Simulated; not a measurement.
# LaFeGe3, PBE: a self-consistent calculation at fixed positions

Program: an electronic-structure code (development build), plane waves with its own PAW datasets. The cell matches entry 2204979 of the Crystallography Open Database, at 1.046 times its volume per atom.

## Input

Lengths are in Å, energies in eV and positions fractional. Keys for the starting density, mixing and convergence are left out.

```yaml
crystal:
  lattice:
    - [0.0, 4.432254, 0.0]
    - [4.432254, 0.0, 0.0]
    - [2.216127, 2.216127, -5.061967]
  atoms:
    - { symbol: La, position: [0.0, 0.0, 0.0] }
    - { symbol: Fe, position: [0.6636, 0.6636, 0.6728] }
    - { symbol: Ge, position: [0.43307, 0.43307, 0.13386] }
    - { symbol: Ge, position: [0.75686, 0.25686, 0.48628] }
    - { symbol: Ge, position: [0.25686, 0.75686, 0.48628] }
kpoints:
  mp_grid: { grid: [5, 5, 4], shift: [0.5, 0.5, 0.0] }
magnetization:
  spin_polarized: false
scf:
  occupations: { method: fermi_dirac }
  lower_state_search: "off"
hamiltonian:
  pseudopotentials: { kind: paw }
  xc: pbe
basis:
  ecutwfc: 420
```

## Result

- Free energy: -23618.1554 eV per cell, -4723.6311 eV per atom (its zero depends on the PAW datasets)
- Energy extrapolated to zero smearing: -23618.1082 eV per cell
- Valence electrons: 69
- k-points at the start of the run: 33
- Spin: not polarised

Electrons near each atom are the smooth valence density's integral over a sphere (radii in Å: La 1.40, Fe 1.40, Ge 1.40). The spheres may overlap, only waves up to 11 Å⁻¹ are summed, and the values aren't ionic charges.

| Atom | Electrons |
|---|---|
| La 1 | 8.21 |
| Fe 2 | 15.92 |
| Ge 3 | 12.96 |
| Ge 4 | 12.99 |
| Ge 5 | 12.99 |

Long-wave Fourier components of the smooth valence density, as its integral over the cell times exp(-iG·r), in electrons:

| h k l | d, Å | Re | Im |
|---|---|---|---|
| 0 0 1 | 5.062 | -15.1 | 1.46 |
| 0 1 0 | 4.060 | -11.0 | 6.82 |
| 0 1 1 | 4.060 | -11.0 | -6.82 |
| 1 0 0 | 4.060 | -11.0 | 6.82 |
| 1 0 1 | 4.060 | -11.0 | -6.82 |
| 1 1 1 | 3.134 | 6.11 | 0.00 |
| 1 -1 0 | 3.134 | 6.11 | 0.00 |
| 0 1 2 | 2.685 | 11.1 | 7.99 |
| 0 1 -1 | 2.685 | 11.1 | -7.99 |
| 1 0 2 | 2.685 | 11.1 | 7.99 |
| 1 0 -1 | 2.685 | 11.1 | -7.99 |
| 1 1 0 | 2.665 | 22.1 | -4.24 |
| 1 1 2 | 2.665 | 22.1 | 4.24 |
| 1 -1 1 | 2.665 | 22.1 | 4.24 |

This state isn't known to be the ground state.
